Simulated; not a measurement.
# Ca4Au4Pb2, a composed functional: a self-consistent calculation at fixed positions

Program: an electronic-structure code (development build), plane waves with its own PAW datasets. The cell matches entry 8100914 of the Crystallography Open Database, at 1.033 times its volume per atom.

## Input

Lengths are in Å, energies in eV and positions fractional. Keys for the starting density, mixing and convergence are left out.

```yaml
crystal:
  lattice:
    - [8.124376, 0.0, 0.0]
    - [0.0, 8.124376, 0.0]
    - [0.0, 0.0, 3.866508]
  atoms:
    - { symbol: Ca, position: [0.1733, 0.6733, 0.5] }
    - { symbol: Ca, position: [0.3267, 0.1733, 0.5] }
    - { symbol: Ca, position: [0.8267, 0.3267, 0.5] }
    - { symbol: Ca, position: [0.6733, 0.8267, 0.5] }
    - { symbol: Au, position: [0.62284, 0.12284, 0.0] }
    - { symbol: Au, position: [0.87716, 0.62284, 0.0] }
    - { symbol: Au, position: [0.37716, 0.87716, 0.0] }
    - { symbol: Au, position: [0.12284, 0.37716, 0.0] }
    - { symbol: Pb, position: [0.0, 0.0, 0.0] }
    - { symbol: Pb, position: [0.5, 0.5, 0.0] }
kpoints:
  mp_grid: { grid: [3, 3, 5], shift: [0.5, 0.5, 0.5] }
magnetization:
  spin_polarized: false
scf:
  occupations: { method: fermi_dirac }
  lower_state_search: "off"
hamiltonian:
  pseudopotentials: { kind: paw }
  xc: { exchange: rpw86, correlation: lyp }
basis:
  ecutwfc: 420
```

## Result

- Free energy: -84164.3153 eV per cell, -8416.4315 eV per atom (its zero depends on the PAW datasets)
- Energy extrapolated to zero smearing: -84164.2568 eV per cell
- Valence electrons: 144
- k-points at the start of the run: 9
- Spin: not polarised

Electrons near each atom are the smooth valence density's integral over a sphere (radii in Å: Ca 1.40, Au 1.40, Pb 1.40). The spheres may overlap, only waves up to 11 Å⁻¹ are summed, and the values aren't ionic charges.

| Atom | Electrons |
|---|---|
| Ca 1 | 8.47 |
| Ca 2 | 8.47 |
| Ca 3 | 8.47 |
| Ca 4 | 8.47 |
| Au 5 | 17.89 |
| Au 6 | 17.89 |
| Au 7 | 17.89 |
| Au 8 | 17.89 |
| Pb 9 | 12.06 |
| Pb 10 | 12.06 |

Long-wave Fourier components of the smooth valence density, as its integral over the cell times exp(-iG·r), in electrons:

| h k l | d, Å | Re | Im |
|---|---|---|---|
| 1 1 0 | 5.745 | -17.9 | 0.00 |
| 1 -1 0 | 5.745 | -17.9 | 0.00 |
| 0 2 0 | 4.062 | 5.17 | 0.00 |
| 2 0 0 | 4.062 | 5.17 | 0.00 |
| 0 0 1 | 3.866 | 48.3 | 0.00 |
| 1 2 0 | 3.633 | 19.1 | 0.00 |
| 1 -2 0 | 3.633 | -19.1 | 0.00 |
| 2 1 0 | 3.633 | -19.1 | 0.00 |
| 2 -1 0 | 3.633 | 19.1 | 0.00 |
| 1 1 1 | 3.208 | -4.41 | 0.00 |
| 1 1 -1 | 3.208 | -4.41 | 0.00 |
| 1 -1 1 | 3.208 | -4.41 | 0.00 |
| 1 -1 -1 | 3.208 | -4.41 | 0.00 |
| 2 2 0 | 2.872 | 21.4 | 0.00 |

This state isn't known to be the ground state.
